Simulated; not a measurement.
# LaAs, r2SCAN: a self-consistent calculation at fixed positions

Program: an electronic-structure code (development build), plane waves with its own PAW datasets. The cell is a known structure type with other elements put in, at an estimated volume. It was generated, and needn't be a real material.

## Input

Lengths are in Å, energies in eV and positions fractional. Keys for the starting density, mixing and convergence are left out.

```yaml
crystal:
  lattice:
    - [0.0, 3.034337, 3.034337]
    - [3.034337, 0.0, 3.034337]
    - [3.034337, 3.034337, 0.0]
  atoms:
    - { symbol: La, position: [0.0, 0.0, 0.0] }
    - { symbol: As, position: [0.5, 0.5, 0.5] }
kpoints:
  mp_grid: { grid: [5, 5, 5], shift: [0.0, 0.0, 0.0] }
magnetization:
  spin_polarized: false
scf:
  occupations: { method: gaussian, width: 0.251 }
  lower_state_search: "off"
hamiltonian:
  pseudopotentials: { kind: paw }
  xc: r2scan
basis:
  ecutwfc: 500
```

## Result

- Free energy: -11132.8609 eV per cell, -5566.4304 eV per atom (its zero depends on the PAW datasets)
- Energy extrapolated to zero smearing: -11132.8537 eV per cell
- Valence electrons: 26
- k-points at the start of the run: 10
- Spin: not polarised

Electrons near each atom are the smooth valence density's integral over a sphere (radii in Å: La 1.40, As 1.40). The spheres may overlap, only waves up to 11 Å⁻¹ are summed, and the values aren't ionic charges.

| Atom | Electrons |
|---|---|
| La 1 | 8.19 |
| As 2 | 14.28 |

Long-wave Fourier components of the smooth valence density, as its integral over the cell times exp(-iG·r), in electrons:

| h k l | d, Å | Re | Im |
|---|---|---|---|
| 0 1 0 | 3.504 | -6.15 | 0.00 |
| 1 0 0 | 3.504 | -6.15 | 0.00 |
| 1 1 1 | 3.504 | -6.15 | 0.00 |
| 0 0 1 | 3.504 | -6.15 | 0.00 |
| 0 1 1 | 3.034 | 14.3 | 0.00 |
| 1 0 1 | 3.034 | 14.3 | 0.00 |
| 1 1 0 | 3.034 | 14.3 | 0.00 |
| 0 1 -1 | 2.146 | 9.43 | 0.00 |
| 1 0 -1 | 2.146 | 9.43 | 0.00 |
| 1 1 2 | 2.146 | 9.43 | 0.00 |
| 1 2 1 | 2.146 | 9.43 | 0.00 |
| 1 -1 0 | 2.146 | 9.43 | 0.00 |
| 2 1 1 | 2.146 | 9.43 | 0.00 |
| 0 2 1 | 1.830 | -5.44 | 0.00 |

This state isn't known to be the ground state.
